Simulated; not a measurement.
# Au2Y2Rb4, PBE: a self-consistent calculation at fixed positions

Program: an electronic-structure code (development build), plane waves with its own PAW datasets. The cell is disordered. It was generated, and needn't be a real material.

## Input

Lengths are in Å, energies in eV and positions fractional. Keys for the starting density, mixing and convergence are left out.

```yaml
crystal:
  lattice:
    - [7.621069, -0.15798, -0.116592]
    - [-0.048073, 7.261746, -1.029072]
    - [0.153435, -0.830058, 5.573141]
  atoms:
    - { symbol: Au, position: [0.292264, 0.657245, 0.233318] }
    - { symbol: Au, position: [0.253188, 0.948126, 0.789975] }
    - { symbol: "Y", position: [0.666615, 0.598151, 0.514528] }
    - { symbol: "Y", position: [0.250302, 0.522032, 0.683395] }
    - { symbol: Rb, position: [0.59578, 0.319548, 0.913219] }
    - { symbol: Rb, position: [0.912179, 0.999146, 0.499209] }
    - { symbol: Rb, position: [0.039081, 0.303986, 0.11339] }
    - { symbol: Rb, position: [0.400714, 0.080155, 0.333125] }
kpoints:
  mp_grid: { grid: [3, 3, 4], shift: [0.5, 0.5, 0.0] }
magnetization:
  spin_polarized: false
scf:
  occupations: { method: fermi_dirac, width: 0.0693 }
  lower_state_search: "off"
hamiltonian:
  pseudopotentials: { kind: paw }
  xc: pbe
basis:
  ecutwfc: 420
```

## Result

- Free energy: -47061.5539 eV per cell, -5882.6942 eV per atom (its zero depends on the PAW datasets)
- Energy extrapolated to zero smearing: -47061.4761 eV per cell
- Valence electrons: 96
- k-points at the start of the run: 19
- Spin: not polarised

Electrons near each atom are the smooth valence density's integral over a sphere (radii in Å: Au 1.40, Y 1.40, Rb 1.40). The spheres may overlap, only waves up to 11 Å⁻¹ are summed, and the values aren't ionic charges.

| Atom | Electrons |
|---|---|
| Au 1 | 17.81 |
| Au 2 | 17.80 |
| Y 3 | 8.78 |
| Y 4 | 8.84 |
| Rb 5 | 7.52 |
| Rb 6 | 7.49 |
| Rb 7 | 7.53 |
| Rb 8 | 7.54 |

Long-wave Fourier components of the smooth valence density, as its integral over the cell times exp(-iG·r), in electrons:

| h k l | d, Å | Re | Im |
|---|---|---|---|
| 1 0 0 | 7.621 | -8.36 | -34.0 |
| 0 1 0 | 7.029 | -1.51 | 9.26 |
| 0 0 1 | 5.403 | -5.10 | 1.17 |
| 1 -1 0 | 5.223 | -8.73 | -1.00 |
| 1 1 0 | 5.112 | 21.6 | -9.81 |
| 0 1 -1 | 5.031 | -3.85 | -20.9 |
| 1 0 1 | 4.425 | 1.39 | -7.10 |
| 1 0 -1 | 4.390 | 0.08 | -9.42 |
| 1 -1 1 | 4.244 | 7.40 | 3.52 |
| 1 1 -1 | 4.154 | -4.96 | -3.45 |
| 2 0 0 | 3.811 | -24.8 | 4.41 |
| 0 1 1 | 3.794 | 2.80 | 1.84 |
| 0 2 0 | 3.515 | 13.8 | -8.71 |
| 0 2 -1 | 3.425 | 7.11 | -4.96 |

This state isn't known to be the ground state.
